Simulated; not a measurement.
# CdNGe2Lu2Au2, r2SCAN: a self-consistent calculation at fixed positions

Program: an electronic-structure code (development build), plane waves with its own PAW datasets. The cell is a stack of two films. It was generated, and needn't be a real material.

## Input

Lengths are in Å, energies in eV and positions fractional. Keys for the starting density, mixing and convergence are left out.

```yaml
crystal:
  lattice:
    - [3.878792, -0.016619, 0.068413]
    - [-1.953788, 3.389455, -0.02272]
    - [0.20841, 0.040405, 11.754715]
  atoms:
    - { symbol: Cd, position: [0.676139, 0.160027, 0.022593] }
    - { symbol: "N", position: [0.35442, 0.550222, 0.132951] }
    - { symbol: Ge, position: [0.928355, 0.700683, 0.548882] }
    - { symbol: Ge, position: [0.297736, 0.42983, 0.902774] }
    - { symbol: Lu, position: [0.610024, 0.127977, 0.302454] }
    - { symbol: Lu, position: [0.565044, 0.023304, 0.682726] }
    - { symbol: Au, position: [0.991523, 0.784713, 0.854747] }
    - { symbol: Au, position: [0.268352, 0.47875, 0.471102] }
kpoints:
  mp_grid: { grid: [5, 5, 2], shift: [0.5, 0.5, 0.5] }
magnetization:
  spin_polarized: false
scf:
  occupations: { method: fermi_dirac }
  lower_state_search: "off"
hamiltonian:
  pseudopotentials: { kind: paw }
  xc: r2scan
basis:
  ecutwfc: 500
```

## Result

- Free energy: -73070.8872 eV per cell, -9133.8609 eV per atom (its zero depends on the PAW datasets)
- Energy extrapolated to zero smearing: -73070.8303 eV per cell
- Valence electrons: 141
- k-points at the start of the run: 25
- Spin: not polarised

Electrons near each atom are the smooth valence density's integral over a sphere (radii in Å: Cd 1.40, N 1.02, Ge 1.40, Lu 1.40, Au 1.40). The spheres may overlap, only waves up to 11 Å⁻¹ are summed, and the values aren't ionic charges.

| Atom | Electrons |
|---|---|
| Cd 1 | 18.81 |
| N 2 | 4.45 |
| Ge 3 | 13.86 |
| Ge 4 | 13.74 |
| Lu 5 | 22.63 |
| Lu 6 | 22.97 |
| Au 7 | 18.41 |
| Au 8 | 18.38 |

Long-wave Fourier components of the smooth valence density, as its integral over the cell times exp(-iG·r), in electrons:

| h k l | d, Å | Re | Im |
|---|---|---|---|
| 0 0 1 | 11.749 | -3.94 | 15.9 |
| 0 0 2 | 5.875 | 10.3 | 13.8 |
| 0 0 3 | 3.916 | 11.2 | 13.5 |
| 0 1 0 | 3.381 | 12.5 | -10.5 |
| 1 -1 0 | 3.376 | -33.9 | 5.17 |
| 1 0 0 | 3.351 | -21.9 | 11.3 |
| 1 -1 1 | 3.268 | 10.3 | 7.30 |
| 0 1 1 | 3.255 | -17.9 | -5.17 |
| 1 0 1 | 3.252 | 6.71 | 16.3 |
| 0 1 -1 | 3.243 | 24.3 | -13.8 |
| 1 -1 -1 | 3.221 | -4.12 | -9.66 |
| 1 0 -1 | 3.194 | -3.89 | -7.29 |
| 1 -1 2 | 2.962 | 19.1 | 21.3 |
| 1 0 2 | 2.954 | 30.9 | -1.57 |

This state isn't known to be the ground state.
